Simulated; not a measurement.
# LiMg2, r2SCAN: a self-consistent calculation at fixed positions

Program: an electronic-structure code (development build), plane waves with its own PAW datasets. The cell is a crystal's, with a point defect. It was generated, and needn't be a real material.

## Input

Lengths are in Å, energies in eV and positions fractional. Keys for the starting density, mixing and convergence are left out.

```yaml
crystal:
  lattice:
    - [0.000186, 3.206335, 3.20192]
    - [3.200168, 0.005839, 3.196268]
    - [3.200604, 3.201118, 0.005403]
  atoms:
    - { symbol: Li, position: [0.477754, 0.491108, 0.48206] }
    - { symbol: Mg, position: [0.203028, 0.329666, 0.233476] }
    - { symbol: Mg, position: [0.831339, 0.774705, 0.713474] }
kpoints:
  mp_grid: { grid: [5, 5, 5], shift: [0.0, 0.0, 0.0] }
magnetization:
  spin_polarized: false
scf:
  occupations: { method: tetrahedron }
  lower_state_search: "off"
hamiltonian:
  pseudopotentials: { kind: paw }
  xc: r2scan
basis:
  ecutwfc: 500
```

## Result

- Free energy: -4056.5703 eV per cell, -1352.1901 eV per atom (its zero depends on the PAW datasets)
- Valence electrons: 23
- k-points at the start of the run: 63
- Spin: not polarised

Electrons near each atom are the smooth valence density's integral over a sphere (radii in Å: Li 1.40, Mg 1.40). The spheres may overlap, only waves up to 11 Å⁻¹ are summed, and the values aren't ionic charges.

| Atom | Electrons |
|---|---|
| Li 1 | 2.86 |
| Mg 2 | 8.89 |
| Mg 3 | 8.90 |

Long-wave Fourier components of the smooth valence density, as its integral over the cell times exp(-iG·r), in electrons:

| h k l | d, Å | Re | Im |
|---|---|---|---|
| 1 1 1 | 3.699 | -4.43 | 0.03 |
| 1 0 0 | 3.698 | 4.05 | -0.97 |
| 0 0 1 | 3.690 | -2.98 | -0.38 |
| 0 1 0 | 3.689 | -4.56 | 0.73 |
| 1 0 1 | 3.201 | -11.8 | -0.32 |
| 0 1 1 | 3.200 | -12.0 | 2.57 |
| 1 1 0 | 3.196 | -10.9 | 6.32 |
| 2 1 1 | 2.266 | 11.0 | -3.16 |
| 1 1 2 | 2.263 | 13.6 | -0.62 |
| 1 -1 0 | 2.263 | 11.6 | 2.41 |
| 1 0 -1 | 2.262 | 12.1 | -2.94 |
| 1 2 1 | 2.261 | 11.7 | -6.38 |
| 0 1 -1 | 2.258 | 12.4 | -5.91 |
| 2 1 2 | 1.932 | 4.15 | -1.91 |

This state isn't known to be the ground state.
